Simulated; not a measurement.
# Ga3Cl4Te4, PBE: a self-consistent calculation at fixed positions

Program: an electronic-structure code (development build), plane waves with its own PAW datasets. The cell is a crystal's, with a point defect. It was generated, and needn't be a real material.

## Input

Lengths are in Å, energies in eV and positions fractional. Keys for the starting density, mixing and convergence are left out.

```yaml
crystal:
  lattice:
    - [6.102611, 0.028774, -0.072447]
    - [0.071129, 14.719346, -0.047682]
    - [-0.050534, -0.013455, 4.141493]
  atoms:
    - { symbol: Ga, position: [0.989737, 0.687469, 0.039032] }
    - { symbol: Ga, position: [0.54305, 0.186885, 0.514611] }
    - { symbol: Ga, position: [0.487455, 0.818534, 0.485693] }
    - { symbol: Cl, position: [0.280193, 0.422806, 0.997535] }
    - { symbol: Cl, position: [0.753074, 0.574547, 0.00691] }
    - { symbol: Cl, position: [0.756359, 0.062118, 0.482907] }
    - { symbol: Cl, position: [0.235894, 0.937393, 0.486923] }
    - { symbol: Te, position: [0.243577, 0.15403, 0.990393] }
    - { symbol: Te, position: [0.75115, 0.839352, 0.004837] }
    - { symbol: Te, position: [0.764733, 0.34118, 0.499947] }
    - { symbol: Te, position: [0.252517, 0.658068, 0.505317] }
kpoints:
  mp_grid: { grid: [3, 2, 4], shift: [0.0, 0.5, 0.0] }
magnetization:
  spin_polarized: false
scf:
  occupations: { method: gaussian, width: 0.0952 }
  lower_state_search: "off"
hamiltonian:
  pseudopotentials: { kind: paw }
  xc: pbe
basis:
  ecutwfc: 420
```

## Result

- Free energy: -43590.7835 eV per cell, -3962.7985 eV per atom (its zero depends on the PAW datasets)
- Energy extrapolated to zero smearing: -43590.7577 eV per cell
- Valence electrons: 131
- k-points at the start of the run: 12
- Spin: not polarised

Electrons near each atom are the smooth valence density's integral over a sphere (radii in Å: Ga 1.40, Cl 1.28, Te 1.40). The spheres may overlap, only waves up to 11 Å⁻¹ are summed, and the values aren't ionic charges.

| Atom | Electrons |
|---|---|
| Ga 1 | 12.12 |
| Ga 2 | 11.95 |
| Ga 3 | 11.97 |
| Cl 4 | 5.99 |
| Cl 5 | 6.20 |
| Cl 6 | 6.18 |
| Cl 7 | 6.16 |
| Te 8 | 13.89 |
| Te 9 | 14.15 |
| Te 10 | 13.79 |
| Te 11 | 14.09 |

Long-wave Fourier components of the smooth valence density, as its integral over the cell times exp(-iG·r), in electrons:

| h k l | d, Å | Re | Im |
|---|---|---|---|
| 0 1 0 | 14.719 | 5.98 | 11.8 |
| 0 2 0 | 7.359 | -31.4 | -8.27 |
| 1 0 0 | 6.101 | -9.71 | 2.91 |
| 1 1 0 | 5.655 | -9.85 | 9.58 |
| 1 -1 0 | 5.617 | -14.0 | -9.23 |
| 0 3 0 | 4.906 | -7.81 | -4.57 |
| 1 2 0 | 4.719 | -20.0 | -11.0 |
| 1 -2 0 | 4.675 | 32.1 | 5.50 |
| 0 0 1 | 4.141 | -10.4 | -2.84 |
| 0 1 -1 | 3.992 | -8.80 | 9.25 |
| 0 1 1 | 3.979 | 0.46 | 9.70 |
| 1 3 0 | 3.841 | 26.6 | -5.57 |
| 1 -3 0 | 3.806 | 30.5 | 2.11 |
| 0 4 0 | 3.680 | -33.9 | 8.61 |

This state isn't known to be the ground state.
